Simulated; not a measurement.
# Te6Ta3, r2SCAN with spin-orbit coupling: a self-consistent calculation at fixed positions

Program: an electronic-structure code (development build), plane waves with its own PAW datasets. The cell is strained, with displaced atoms. It was generated, and needn't be a real material.

## Input

Lengths are in Å, energies in eV and positions fractional. Keys for the starting density, mixing and convergence are left out.

```yaml
crystal:
  lattice:
    - [-0.006773, 3.674338, -0.009589]
    - [3.127983, -1.860597, 6.786145]
    - [6.549375, 0.005517, -6.776846]
  atoms:
    - { symbol: Te, position: [0.074416, 0.946619, 0.681607] }
    - { symbol: Te, position: [0.033358, 0.029597, 0.338459] }
    - { symbol: Ta, position: [0.70488, 0.269981, 0.285287] }
    - { symbol: Ta, position: [0.412454, 0.731259, 0.691967] }
    - { symbol: Te, position: [0.300501, 0.590683, 0.367151] }
    - { symbol: Te, position: [0.714067, 0.394606, 0.614471] }
    - { symbol: Ta, position: [0.005954, 0.010359, 0.001393] }
    - { symbol: Te, position: [0.651649, 0.264173, 0.027441] }
    - { symbol: Te, position: [0.355676, 0.719186, 0.005704] }
kpoints:
  mp_grid: { grid: [5, 3, 2], shift: [0.0, 0.5, 0.5] }
magnetization:
  noncollinear: true
  spin_orbit: true
scf:
  occupations: { method: fermi_dirac }
hamiltonian:
  pseudopotentials: { kind: paw_fr }
  xc: r2scan
basis:
  ecutwfc: 500
```

## Result

- Free energy: -71662.5181 eV per cell, -7962.5020 eV per atom (its zero depends on the PAW datasets)
- Energy extrapolated to zero smearing: -71662.4713 eV per cell
- Valence electrons: 135
- k-points at the start of the run: 15
- Spin: spinor wavefunctions, with every site's spin moment under 0.01 μB

Electrons near each atom are the smooth valence density's integral over a sphere (radii in Å: Te 1.40, Ta 1.40). The spheres may overlap, only waves up to 11 Å⁻¹ are summed, and the values aren't ionic charges.

| Atom | Electrons |
|---|---|
| Te 1 | 14.53 |
| Te 2 | 14.21 |
| Ta 3 | 11.37 |
| Ta 4 | 11.36 |
| Te 5 | 14.20 |
| Te 6 | 14.13 |
| Ta 7 | 11.26 |
| Te 8 | 14.57 |
| Te 9 | 14.13 |

Long-wave Fourier components of the smooth valence density, as the integral over the cell of the density times exp(-iG·r), in electrons:

| h k l | d, Å | Re | Im |
|---|---|---|---|
| 0 0 1 | 8.784 | -0.67 | -4.01 |
| 0 1 0 | 6.959 | 8.62 | 0.03 |
| 0 1 -1 | 6.780 | 29.6 | -3.52 |
| 0 1 1 | 4.690 | -5.56 | 0.73 |
| 0 1 -2 | 4.528 | -3.26 | -3.85 |
| 0 0 2 | 4.392 | 4.60 | -5.55 |
| 0 2 -1 | 3.731 | -2.20 | -5.12 |
| 1 -1 0 | 3.558 | -6.97 | -1.87 |
| 1 0 0 | 3.547 | 0.43 | -3.27 |
| 0 2 0 | 3.480 | -2.44 | 0.38 |
| 1 -1 1 | 3.408 | 2.27 | 5.30 |
| 1 0 -1 | 3.401 | -7.69 | 3.90 |
| 0 2 -2 | 3.390 | -35.5 | -13.9 |
| 0 1 2 | 3.224 | -7.22 | -0.08 |

This state isn't known to be the ground state.
